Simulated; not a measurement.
# Co4Rb2O11Na14, PBE: a self-consistent calculation at fixed positions

Program: an electronic-structure code (development build), plane waves with its own PAW datasets. The cell is a crystal's, with a point defect. It was generated, and needn't be a real material.

## Input

Lengths are in Å, energies in eV and positions fractional. Keys for the starting density, mixing and convergence are left out.

```yaml
crystal:
  lattice:
    - [5.436095, 6.573316, -0.034617]
    - [5.420521, -2.178237, -0.006021]
    - [0.228418, 4.411143, -10.718603]
  atoms:
    - { symbol: Co, position: [0.402486, 0.762251, 0.759638] }
    - { symbol: Co, position: [0.916336, 0.256509, 0.766206] }
    - { symbol: Co, position: [0.081897, 0.743074, 0.235395] }
    - { symbol: Co, position: [0.580242, 0.240561, 0.241963] }
    - { symbol: Rb, position: [0.999726, 0.001408, 0.001463] }
    - { symbol: Rb, position: [0.505475, 0.489585, 0.99782] }
    - { symbol: O, position: [0.032333, 0.302652, 0.610671] }
    - { symbol: O, position: [0.530804, 0.80701, 0.605103] }
    - { symbol: O, position: [0.454692, 0.187526, 0.402057] }
    - { symbol: O, position: [0.108439, 0.525868, 0.10351] }
    - { symbol: O, position: [0.598458, 0.02896, 0.114566] }
    - { symbol: O, position: [0.387281, 0.979596, 0.895028] }
    - { symbol: O, position: [0.897247, 0.4806, 0.894591] }
    - { symbol: Na, position: [0.19288, 0.356743, 0.892001] }
    - { symbol: Na, position: [0.678503, 0.856252, 0.88978] }
    - { symbol: Na, position: [0.31714, 0.142823, 0.104059] }
    - { symbol: Na, position: [0.816362, 0.644867, 0.097882] }
    - { symbol: Na, position: [0.99855, 0.012538, 0.506883] }
    - { symbol: Na, position: [0.503426, 0.503754, 0.496415] }
    - { symbol: Na, position: [0.068496, 0.652001, 0.724011] }
    - { symbol: Na, position: [0.573008, 0.128994, 0.718161] }
    - { symbol: Na, position: [0.432932, 0.858091, 0.27967] }
    - { symbol: Na, position: [0.938831, 0.359993, 0.272335] }
    - { symbol: O, position: [0.338959, 0.500663, 0.731126] }
    - { symbol: O, position: [0.845365, 0.001416, 0.73927] }
    - { symbol: O, position: [0.158881, 0.021806, 0.275989] }
    - { symbol: O, position: [0.650481, 0.5083, 0.270064] }
    - { symbol: Na, position: [0.329298, 0.139868, 0.58988] }
    - { symbol: Na, position: [0.819912, 0.646803, 0.588689] }
    - { symbol: Na, position: [0.184163, 0.344492, 0.400193] }
    - { symbol: Na, position: [0.671529, 0.850517, 0.405093] }
kpoints:
  mp_grid: { grid: [3, 4, 2], shift: [0.5, 0.0, 0.5] }
magnetization:
  spin_polarized: false
scf:
  occupations: { method: fermi_dirac }
  lower_state_search: "off"
hamiltonian:
  pseudopotentials: { kind: paw }
  xc: pbe
basis:
  ecutwfc: 420
```

## Result

- Free energy: -54093.6966 eV per cell, -1744.9580 eV per atom (its zero depends on the PAW datasets)
- Energy extrapolated to zero smearing: -54093.1141 eV per cell
- Valence electrons: 278
- k-points at the start of the run: 12
- Spin: not polarised

Electrons near each atom are the smooth valence density's integral over a sphere (radii in Å: Co 1.39, Rb 1.40, O 0.95, Na 1.40). The spheres may overlap, only waves up to 11 Å⁻¹ are summed, and the values aren't ionic charges.

| Atom | Electrons |
|---|---|
| Co 1 | 17.37 |
| Co 2 | 17.52 |
| Co 3 | 16.87 |
| Co 4 | 17.37 |
| Rb 5 | 7.46 |
| Rb 6 | 7.46 |
| O 7 | 5.61 |
| O 8 | 5.63 |
| O 9 | 5.62 |
| O 10 | 5.62 |
| O 11 | 5.65 |
| O 12 | 5.61 |
| O 13 | 5.63 |
| Na 14 | 8.46 |
| Na 15 | 8.42 |
| Na 16 | 8.46 |
| Na 17 | 8.45 |
| Na 18 | 8.44 |
| Na 19 | 8.48 |
| Na 20 | 8.47 |
| Na 21 | 8.42 |
| Na 22 | 8.49 |
| Na 23 | 8.40 |
| O 24 | 5.62 |
| O 25 | 5.63 |
| O 26 | 5.58 |
| O 27 | 5.60 |
| Na 28 | 8.53 |
| Na 29 | 8.39 |
| Na 30 | 8.46 |
| Na 31 | 8.44 |

Long-wave Fourier components of the smooth valence density, as its integral over the cell times exp(-iG·r), in electrons:

| h k l | d, Å | Re | Im |
|---|---|---|---|
| 0 0 1 | 10.704 | -1.55 | 3.91 |
| 1 0 1 | 7.634 | 6.57 | 6.15 |
| 1 0 0 | 7.560 | -6.51 | -3.89 |
| 1 1 0 | 5.423 | -25.9 | -5.78 |
| 0 1 0 | 5.404 | 4.45 | -5.86 |
| 1 0 2 | 5.401 | -1.34 | -4.54 |
| 0 1 -1 | 5.368 | 1.43 | 3.82 |
| 0 0 2 | 5.352 | -53.6 | -3.72 |
| 1 0 -1 | 5.323 | 7.62 | -4.03 |
| 1 1 1 | 4.883 | 18.0 | 7.16 |
| 1 1 -1 | 4.793 | -24.8 | 4.03 |
| 0 1 1 | 4.417 | -7.53 | 4.06 |
| 0 1 -2 | 4.360 | -7.57 | -2.54 |
| 2 0 1 | 4.063 | -67.5 | 1.09 |

This state isn't known to be the ground state.
